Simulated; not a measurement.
# As8Sr6, PBE: a self-consistent calculation at fixed positions

Program: an electronic-structure code (development build), plane waves with its own PAW datasets. The cell is strained, with displaced atoms. It was generated, and needn't be a real material.

## Input

Lengths are in Å, energies in eV and positions fractional. Keys for the starting density, mixing and convergence are left out.

```yaml
crystal:
  lattice:
    - [-7.61234, 0.030227, 2.999652]
    - [-0.10178, -0.089557, 5.746303]
    - [-0.141311, 8.605543, 2.738966]
  atoms:
    - { symbol: As, position: [0.848365, 0.850448, 0.989168] }
    - { symbol: As, position: [0.157376, 0.681952, 0.013875] }
    - { symbol: As, position: [0.660614, 0.919016, 0.509441] }
    - { symbol: As, position: [0.335072, 0.101242, 0.495402] }
    - { symbol: As, position: [0.329411, 0.412864, 0.862482] }
    - { symbol: As, position: [0.67054, 0.566463, 0.156391] }
    - { symbol: As, position: [0.152163, 0.966058, 0.341377] }
    - { symbol: As, position: [0.805682, 0.49697, 0.668406] }
    - { symbol: Sr, position: [0.997951, 0.250923, 0.022881] }
    - { symbol: Sr, position: [0.493102, 0.505302, 0.485215] }
    - { symbol: Sr, position: [0.476372, 0.112041, 0.190296] }
    - { symbol: Sr, position: [0.500296, 0.784597, 0.817926] }
    - { symbol: Sr, position: [0.990745, 0.916211, 0.667508] }
    - { symbol: Sr, position: [0.996051, 0.539458, 0.337103] }
kpoints:
  mp_grid: { grid: [3, 4, 2], shift: [0.5, 0.0, 0.5] }
magnetization:
  spin_polarized: false
scf:
  occupations: { method: fermi_dirac }
  lower_state_search: "off"
hamiltonian:
  pseudopotentials: { kind: paw }
  xc: pbe
basis:
  ecutwfc: 420
```

## Result

- Free energy: -60125.7581 eV per cell, -4294.6970 eV per atom (its zero depends on the PAW datasets)
- Energy extrapolated to zero smearing: -60125.7450 eV per cell
- Valence electrons: 180
- k-points at the start of the run: 12
- Spin: not polarised

Electrons near each atom are the smooth valence density's integral over a sphere (radii in Å: As 1.40, Sr 1.40). The spheres may overlap, only waves up to 11 Å⁻¹ are summed, and the values aren't ionic charges.

| Atom | Electrons |
|---|---|
| As 1 | 14.18 |
| As 2 | 14.33 |
| As 3 | 14.25 |
| As 4 | 14.19 |
| As 5 | 14.22 |
| As 6 | 14.10 |
| As 7 | 14.13 |
| As 8 | 14.20 |
| Sr 9 | 8.14 |
| Sr 10 | 8.11 |
| Sr 11 | 8.13 |
| Sr 12 | 8.15 |
| Sr 13 | 8.08 |
| Sr 14 | 8.11 |

Long-wave Fourier components of the smooth valence density, as the integral over the cell of the density times exp(-iG·r), in electrons:

| h k l | d, Å | Re | Im |
|---|---|---|---|
| 0 0 1 | 8.646 | 0.30 | -2.58 |
| 1 0 0 | 7.557 | 0.73 | 0.45 |
| 1 0 1 | 5.750 | 10.7 | -4.24 |
| 1 0 -1 | 5.631 | 21.3 | 0.96 |
| 1 1 0 | 5.215 | -16.2 | -1.69 |
| 1 1 1 | 5.149 | 2.70 | 23.0 |
| 0 1 0 | 5.126 | -0.34 | 22.5 |
| 0 1 1 | 5.021 | -24.8 | 0.88 |
| 0 0 2 | 4.323 | 27.5 | 0.32 |
| 1 1 -1 | 3.997 | 23.5 | 21.6 |
| 0 1 -1 | 3.977 | -21.2 | 21.7 |
| 1 1 2 | 3.909 | -26.4 | 29.7 |
| 0 1 2 | 3.834 | 20.5 | 16.4 |
| 1 0 2 | 3.787 | 37.1 | -4.77 |

This state isn't known to be the ground state.
